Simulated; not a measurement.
# Ag2Hg4Ti2, r2SCAN: a self-consistent calculation at fixed positions

Program: an electronic-structure code (development build), plane waves with its own PAW datasets. The cell is strained, with displaced atoms. It was generated, and needn't be a real material.

## Input

Lengths are in Å, energies in eV and positions fractional. Keys for the starting density, mixing and convergence are left out.

```yaml
crystal:
  lattice:
    - [4.148414, -0.032128, -0.015363]
    - [-0.032128, 4.140967, -0.007074]
    - [-0.030059, -0.013841, 8.215969]
  atoms:
    - { symbol: Ag, position: [0.002899, 0.978148, 0.986851] }
    - { symbol: Ag, position: [0.016518, 0.014904, 0.499194] }
    - { symbol: Hg, position: [0.022374, 0.515373, 0.258069] }
    - { symbol: Hg, position: [0.996653, 0.47451, 0.761368] }
    - { symbol: Hg, position: [0.471643, 0.997792, 0.249605] }
    - { symbol: Hg, position: [0.484033, 0.994662, 0.745558] }
    - { symbol: Ti, position: [0.50132, 0.502938, 0.004921] }
    - { symbol: Ti, position: [0.505448, 0.471755, 0.496492] }
kpoints:
  mp_grid: { grid: [4, 4, 3], shift: [0.0, 0.5, 0.0] }
magnetization:
  spin_polarized: false
scf:
  occupations: { method: fermi_dirac }
  lower_state_search: "off"
hamiltonian:
  pseudopotentials: { kind: paw }
  xc: r2scan
basis:
  ecutwfc: 500
```

## Result

- Free energy: -75526.4553 eV per cell, -9440.8069 eV per atom (its zero depends on the PAW datasets)
- Energy extrapolated to zero smearing: -75526.3165 eV per cell
- Valence electrons: 142
- k-points at the start of the run: 24
- Spin: not polarised

Electrons near each atom are the smooth valence density's integral over a sphere (radii in Å: Ag 1.40, Hg 1.40, Ti 1.40). The spheres may overlap, only waves up to 11 Å⁻¹ are summed, and the values aren't ionic charges.

| Atom | Electrons |
|---|---|
| Ag 1 | 18.26 |
| Ag 2 | 18.26 |
| Hg 3 | 18.85 |
| Hg 4 | 18.84 |
| Hg 5 | 18.85 |
| Hg 6 | 18.84 |
| Ti 7 | 10.72 |
| Ti 8 | 10.74 |

Long-wave Fourier components of the smooth valence density, as its integral over the cell times exp(-iG·r), in electrons:

| h k l | d, Å | Re | Im |
|---|---|---|---|
| 0 0 1 | 8.216 | -0.15 | 0.77 |
| 1 0 0 | 4.148 | 12.5 | -7.58 |
| 0 1 0 | 4.141 | 12.6 | -1.01 |
| 0 0 2 | 4.108 | -13.3 | 5.29 |
| 1 0 -1 | 3.714 | 4.14 | -0.36 |
| 0 1 -1 | 3.703 | -4.13 | 3.05 |
| 0 1 1 | 3.692 | 2.31 | 6.39 |
| 1 0 1 | 3.692 | -2.72 | 2.70 |
| 1 -1 0 | 2.953 | -10.1 | -4.08 |
| 1 0 -2 | 2.930 | 10.4 | -2.40 |
| 0 1 -2 | 2.921 | 10.1 | 1.00 |
| 0 1 2 | 2.911 | 10.1 | -1.86 |
| 1 0 2 | 2.908 | 10.6 | 9.56 |
| 1 1 0 | 2.908 | -9.50 | -3.41 |

This state isn't known to be the ground state.
